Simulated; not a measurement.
# Li2LuB2, PBEsol: a self-consistent calculation at fixed positions

Program: an electronic-structure code (development build), plane waves with its own PAW datasets. The cell is a known structure type with other elements put in, at an estimated volume. It was generated, and needn't be a real material.

## Input

Lengths are in Å, energies in eV and positions fractional. Keys for the starting density, mixing and convergence are left out.

```yaml
crystal:
  lattice:
    - [0.0, 3.704268, 0.0]
    - [3.704268, 0.0, 0.0]
    - [1.852134, 1.852134, -4.304007]
  atoms:
    - { symbol: Li, position: [0.75, 0.25, 0.5] }
    - { symbol: Li, position: [0.25, 0.75, 0.5] }
    - { symbol: Lu, position: [0.0, 0.0, 0.0] }
    - { symbol: B, position: [0.375, 0.375, 0.25] }
    - { symbol: B, position: [0.625, 0.625, 0.75] }
kpoints:
  mp_grid: { grid: [5, 5, 4], shift: [0.5, 0.5, 0.0] }
magnetization:
  spin_polarized: false
scf:
  occupations: { method: cold, width: 0.032 }
  lower_state_search: "off"
hamiltonian:
  pseudopotentials: { kind: paw }
  xc: pbesol
basis:
  ecutwfc: 420
```

## Result

- Free energy: -15321.2429 eV per cell, -3064.2486 eV per atom (its zero depends on the PAW datasets)
- Energy extrapolated to zero smearing: -15321.2429 eV per cell
- Valence electrons: 37
- k-points at the start of the run: 33
- Spin: not polarised

Electrons near each atom are the smooth valence density's integral over a sphere (radii in Å: Li 1.40, Lu 1.40, B 1.15). The spheres may overlap, only waves up to 11 Å⁻¹ are summed, and the values aren't ionic charges.

| Atom | Electrons |
|---|---|
| Li 1 | 3.66 |
| Li 2 | 3.66 |
| Lu 3 | 22.89 |
| B 4 | 2.51 |
| B 5 | 2.51 |

Long-wave Fourier components of the smooth valence density, as its integral over the cell times exp(-iG·r), in electrons:

| h k l | d, Å | Re | Im |
|---|---|---|---|
| 0 0 1 | 4.304 | 15.6 | 0.00 |
| 0 1 0 | 3.403 | 16.0 | 0.00 |
| 0 1 1 | 3.403 | 16.0 | 0.00 |
| 1 0 0 | 3.403 | 16.0 | 0.00 |
| 1 0 1 | 3.403 | 16.0 | 0.00 |
| 1 1 1 | 2.619 | 14.2 | 0.00 |
| 1 -1 0 | 2.619 | 14.2 | 0.00 |
| 0 1 2 | 2.268 | 15.1 | 0.00 |
| 0 1 -1 | 2.268 | 15.1 | 0.00 |
| 1 0 2 | 2.268 | 15.1 | 0.00 |
| 1 0 -1 | 2.268 | 15.1 | 0.00 |
| 1 1 0 | 2.237 | 17.1 | 0.00 |
| 1 1 2 | 2.237 | 17.1 | 0.00 |
| 1 -1 1 | 2.237 | 17.1 | 0.00 |

This state isn't known to be the ground state.
